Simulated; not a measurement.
# Ir3Si2Ce, r2SCAN: a self-consistent calculation at fixed positions

Program: an electronic-structure code (development build), plane waves with its own PAW datasets. The cell is a known structure type with other elements put in, at an estimated volume. It was generated, and needn't be a real material.

## Input

Lengths are in Å, energies in eV and positions fractional. Keys for the starting density, mixing and convergence are left out.

```yaml
crystal:
  lattice:
    - [5.81389937, 0.0, 0.0]
    - [-2.90694919, 5.03498547, 0.0]
    - [0.0, 0.0, 3.2736397]
  atoms:
    - { symbol: Ir, position: [0.0, 0.5, 0.5] }
    - { symbol: Ir, position: [0.5, 0.0, 0.5] }
    - { symbol: Ir, position: [0.5, 0.5, 0.5] }
    - { symbol: Si, position: [0.3333, 0.6667, 0.0] }
    - { symbol: Si, position: [0.6666, 0.3333, 0.0] }
    - { symbol: Ce, position: [0.0, 0.0, 0.0] }
kpoints:
  mp_grid: { grid: [4, 4, 6], shift: [0.0, 0.0, 0.0] }
magnetization:
  spin_polarized: true
scf:
  occupations: { method: methfessel_paxton, width: 0.0234 }
hamiltonian:
  pseudopotentials: { kind: paw }
  xc: r2scan
basis:
  ecutwfc: 500
```

## Result

- Free energy: -43718.7850 eV per cell, -7286.4642 eV per atom (its zero depends on the PAW datasets)
- Energy extrapolated to zero smearing: -43718.7850 eV per cell
- Valence electrons: 71
- k-points at the start of the run: 52 (the crystal's symmetry wasn't imposed)
- Spin: collinear
- Total spin moment of the cell: about 1.2 μB

Electrons near each atom are the smooth valence density's integral over a sphere (radii in Å: Ir 1.40, Si 1.40, Ce 1.40). The spheres may overlap, only waves up to 11 Å⁻¹ are summed, and the values aren't ionic charges. The spin moments are the program's own, from other spheres that don't overlap.

| Atom | Electrons | Spin moment, μB |
|---|---|---|
| Ir 1 | 16.43 | -0.01 |
| Ir 2 | 16.43 | -0.01 |
| Ir 3 | 16.43 | -0.01 |
| Si 4 | 4.58 | 0.00 |
| Si 5 | 4.58 | 0.00 |
| Ce 6 | 9.34 | 1.10 |

Long-wave Fourier components of the smooth valence density, as its integral over the cell times exp(-iG·r), in electrons:

| h k l | d, Å | Re | Im |
|---|---|---|---|
| 0 1 0 | 5.035 | -8.22 | 0.00 |
| 1 0 0 | 5.035 | -8.22 | 0.00 |
| 1 -1 0 | 5.035 | -8.22 | 0.00 |
| 0 0 1 | 3.274 | -24.6 | 0.00 |
| 1 1 0 | 2.907 | -3.56 | 0.00 |
| 1 -2 0 | 2.907 | -3.56 | 0.00 |
| 2 -1 0 | 2.907 | -3.56 | 0.00 |
| 0 1 1 | 2.744 | 12.1 | 0.00 |
| 0 1 -1 | 2.744 | 12.1 | 0.00 |
| 1 0 1 | 2.744 | 12.1 | 0.00 |
| 1 0 -1 | 2.744 | 12.1 | 0.00 |
| 1 -1 1 | 2.744 | 12.1 | 0.00 |
| 1 -1 -1 | 2.744 | 12.1 | 0.00 |
| 0 2 0 | 2.518 | 27.2 | 0.00 |

This state isn't known to be the ground state. An open f shell has many self-consistent states, and a run often ends in a higher one.
